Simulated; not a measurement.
# SnRb2I6, RPBE with spin-orbit coupling: a self-consistent calculation at fixed positions

Program: an electronic-structure code (development build), plane waves with its own PAW datasets. The cell matches entry 1010052 of the Crystallography Open Database, at 0.984 times its volume per atom.

## Input

Lengths are in Å, energies in eV and positions fractional. Keys for the starting density, mixing and convergence are left out.

```yaml
crystal:
  lattice:
    - [0.0, 5.768799, 5.768799]
    - [5.768799, 0.0, 5.768799]
    - [5.768799, 5.768799, 0.0]
  atoms:
    - { symbol: Sn, position: [0.0, 0.0, 0.0] }
    - { symbol: Rb, position: [0.25, 0.25, 0.25] }
    - { symbol: Rb, position: [0.75, 0.75, 0.75] }
    - { symbol: I, position: [0.755, 0.245, 0.245] }
    - { symbol: I, position: [0.245, 0.755, 0.245] }
    - { symbol: I, position: [0.245, 0.755, 0.755] }
    - { symbol: I, position: [0.755, 0.245, 0.755] }
    - { symbol: I, position: [0.245, 0.245, 0.755] }
    - { symbol: I, position: [0.755, 0.755, 0.245] }
kpoints:
  mp_grid: { grid: [3, 3, 3], shift: [0.0, 0.0, 0.0] }
magnetization:
  noncollinear: true
  spin_orbit: true
scf:
  occupations: { method: cold, width: 0.012 }
hamiltonian:
  pseudopotentials: { kind: paw_fr }
  xc: rpbe
basis:
  ecutwfc: 420
```

## Result

- Free energy: -57742.2404 eV per cell, -6415.8045 eV per atom (its zero depends on the PAW datasets)
- Energy extrapolated to zero smearing: -57742.2404 eV per cell
- Valence electrons: 134
- k-points at the start of the run: 4
- Spin: spinor wavefunctions, with every site's spin moment under 0.01 μB

Electrons near each atom are the smooth valence density's integral over a sphere (radii in Å: Sn 1.40, Rb 1.40, I 1.40). The spheres may overlap, only waves up to 11 Å⁻¹ are summed, and the values aren't ionic charges.

| Atom | Electrons |
|---|---|
| Sn 1 | 12.18 |
| Rb 2 | 7.44 |
| Rb 3 | 7.44 |
| I 4 | 15.13 |
| I 5 | 15.13 |
| I 6 | 15.13 |
| I 7 | 15.13 |
| I 8 | 15.13 |
| I 9 | 15.13 |

Long-wave Fourier components of the smooth valence density, as its integral over the cell times exp(-iG·r), in electrons:

| h k l | d, Å | Re | Im |
|---|---|---|---|
| 0 1 0 | 6.661 | 15.0 | 0.00 |
| 1 0 0 | 6.661 | 15.0 | 0.00 |
| 1 1 1 | 6.661 | 15.0 | 0.00 |
| 0 0 1 | 6.661 | 15.0 | 0.00 |
| 0 1 1 | 5.769 | 26.9 | 0.00 |
| 1 0 1 | 5.769 | 26.9 | 0.00 |
| 1 1 0 | 5.769 | 26.9 | 0.00 |
| 0 1 -1 | 4.079 | -4.02 | 0.00 |
| 1 0 -1 | 4.079 | -4.02 | 0.00 |
| 1 1 2 | 4.079 | -4.02 | 0.00 |
| 1 2 1 | 4.079 | -4.02 | 0.00 |
| 1 -1 0 | 4.079 | -4.02 | 0.00 |
| 2 1 1 | 4.079 | -4.02 | 0.00 |
| 0 1 2 | 3.479 | 8.34 | 0.00 |

This state isn't known to be the ground state.
